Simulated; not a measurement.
# PrB6, r2SCAN: a self-consistent calculation at fixed positions

Program: an electronic-structure code (development build), plane waves with its own PAW datasets. The cell is strained, with displaced atoms. It was generated, and needn't be a real material.

## Input

Lengths are in Å, energies in eV and positions fractional. Keys for the starting density, mixing and convergence are left out.

```yaml
crystal:
  lattice:
    - [4.195274, -0.00907, 0.058098]
    - [-0.00907, 4.232145, -0.20312]
    - [0.058098, -0.20312, 4.1406]
  atoms:
    - { symbol: Pr, position: [0.995795, 0.006694, 0.022257] }
    - { symbol: B, position: [0.502819, 0.450638, 0.206651] }
    - { symbol: B, position: [0.496664, 0.500696, 0.814094] }
    - { symbol: B, position: [0.131859, 0.497389, 0.462732] }
    - { symbol: B, position: [0.782186, 0.501745, 0.52446] }
    - { symbol: B, position: [0.49704, 0.212052, 0.53625] }
    - { symbol: B, position: [0.548759, 0.798014, 0.478815] }
kpoints:
  mp_grid: { grid: [4, 4, 5], shift: [0.0, 0.5, 0.0] }
magnetization:
  spin_polarized: false
scf:
  occupations: { method: cold, width: 0.0431 }
hamiltonian:
  pseudopotentials: { kind: paw }
  xc: r2scan
basis:
  ecutwfc: 500
```

## Result

- Free energy: -7888.0759 eV per cell, -1126.8680 eV per atom (its zero depends on the PAW datasets)
- Energy extrapolated to zero smearing: -7888.0759 eV per cell
- Valence electrons: 31
- k-points at the start of the run: 40
- Spin: not polarised

Electrons near each atom are the smooth valence density's integral over a sphere (radii in Å: Pr 1.40, B 1.15). The spheres may overlap, only waves up to 11 Å⁻¹ are summed, and the values aren't ionic charges.

| Atom | Electrons |
|---|---|
| Pr 1 | 10.37 |
| B 2 | 3.48 |
| B 3 | 3.50 |
| B 4 | 3.23 |
| B 5 | 4.02 |
| B 6 | 3.53 |
| B 7 | 3.28 |

Long-wave Fourier components of the smooth valence density, as its integral over the cell times exp(-iG·r), in electrons:

| h k l | d, Å | Re | Im |
|---|---|---|---|
| 0 1 0 | 4.217 | 1.05 | -1.04 |
| 1 0 0 | 4.194 | 1.77 | 1.32 |
| 0 0 1 | 4.125 | 1.29 | -1.17 |
| 0 1 -1 | 3.103 | 6.94 | 0.34 |
| 1 0 1 | 2.982 | 5.63 | -1.77 |
| 1 -1 0 | 2.977 | 6.69 | -0.45 |
| 1 1 0 | 2.970 | 5.76 | 0.15 |
| 1 0 -1 | 2.901 | 5.98 | 0.33 |
| 0 1 1 | 2.816 | 5.96 | -0.92 |
| 1 -1 1 | 2.522 | 6.49 | 0.02 |
| 1 1 -1 | 2.468 | 6.22 | 0.67 |
| 1 1 1 | 2.357 | 6.00 | -0.19 |
| 1 -1 -1 | 2.319 | 4.57 | 0.88 |
| 0 2 0 | 2.109 | 4.20 | 0.27 |

This state isn't known to be the ground state.
